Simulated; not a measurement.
# CeHg2, PBE with spin-orbit coupling: a self-consistent calculation at fixed positions

Program: an electronic-structure code (development build), plane waves with its own PAW datasets. The cell matches entry 1525027 of the Crystallography Open Database, at 1.006 times its volume per atom.

## Input

Lengths are in Å, energies in eV and positions fractional. Keys for the starting density, mixing and convergence are left out.

```yaml
crystal:
  lattice:
    - [4.952299, 0.0, 0.0]
    - [-2.476149, 4.288819, 0.0]
    - [0.0, 0.0, 3.547377]
  atoms:
    - { symbol: Ce, position: [0.0, 0.0, 0.0], spin: 1, spin_axis: [1.0, 0.0, 0.0] }
    - { symbol: Hg, position: [0.3333, 0.6667, 0.5] }
    - { symbol: Hg, position: [0.6666, 0.3333, 0.5] }
kpoints:
  mp_grid: { grid: [4, 4, 5], shift: [0.0, 0.0, 0.5] }
magnetization:
  noncollinear: true
  spin_orbit: true
scf:
  occupations: { method: cold, width: 0.0485 }
hamiltonian:
  pseudopotentials: { kind: paw_fr }
  xc: pbe
basis:
  ecutwfc: 420
```

## Result

- Free energy: -34290.9418 eV per cell, -11430.3139 eV per atom (its zero depends on the PAW datasets)
- Energy extrapolated to zero smearing: -34290.9412 eV per cell
- Valence electrons: 52
- k-points at the start of the run: 27
- Spin: spinor wavefunctions
- Total spin moment of the cell: about (1.1, 0.0, 0.0) μB

Electrons near each atom are the smooth valence density's integral over a sphere (radii in Å: Ce 1.40, Hg 1.40). The spheres may overlap, only waves up to 11 Å⁻¹ are summed, and the values aren't ionic charges. The spin moments are the program's own, under a smooth weight round each atom that overlaps its neighbours', so an atom can show some of a neighbour's spin and they needn't add up to the total.

| Atom | Electrons | Spin moment (x, y, z), μB |
|---|---|---|
| Ce 1 | 9.30 | 0.79, 0.00, 0.00 |
| Hg 2 | 18.68 | 0.00, 0.00, 0.00 |
| Hg 3 | 18.68 | 0.00, 0.00, 0.00 |

Long-wave Fourier components of the smooth valence density, as its integral over the cell times exp(-iG·r), in electrons:

| h k l | d, Å | Re | Im |
|---|---|---|---|
| 0 1 0 | 4.289 | -8.47 | 0.00 |
| 1 0 0 | 4.289 | -8.48 | 0.00 |
| 1 -1 0 | 4.289 | -8.48 | 0.00 |
| 0 0 1 | 3.547 | -22.5 | 0.00 |
| 0 1 1 | 2.733 | 15.3 | 0.00 |
| 0 1 -1 | 2.733 | 15.3 | 0.00 |
| 1 0 1 | 2.733 | 15.3 | 0.00 |
| 1 0 -1 | 2.733 | 15.3 | 0.00 |
| 1 -1 1 | 2.733 | 15.3 | 0.00 |
| 1 -1 -1 | 2.733 | 15.3 | 0.00 |
| 1 1 0 | 2.476 | 23.7 | 0.01 |
| 1 -2 0 | 2.476 | 23.7 | 0.01 |
| 2 -1 0 | 2.476 | 23.7 | 0.01 |
| 0 2 0 | 2.144 | -6.44 | 0.00 |

A later search on this cell and these settings reached a state 4.3 meV per atom lower, so the state above isn't the ground state. An open f shell has many self-consistent states, and a run often ends in a higher one.
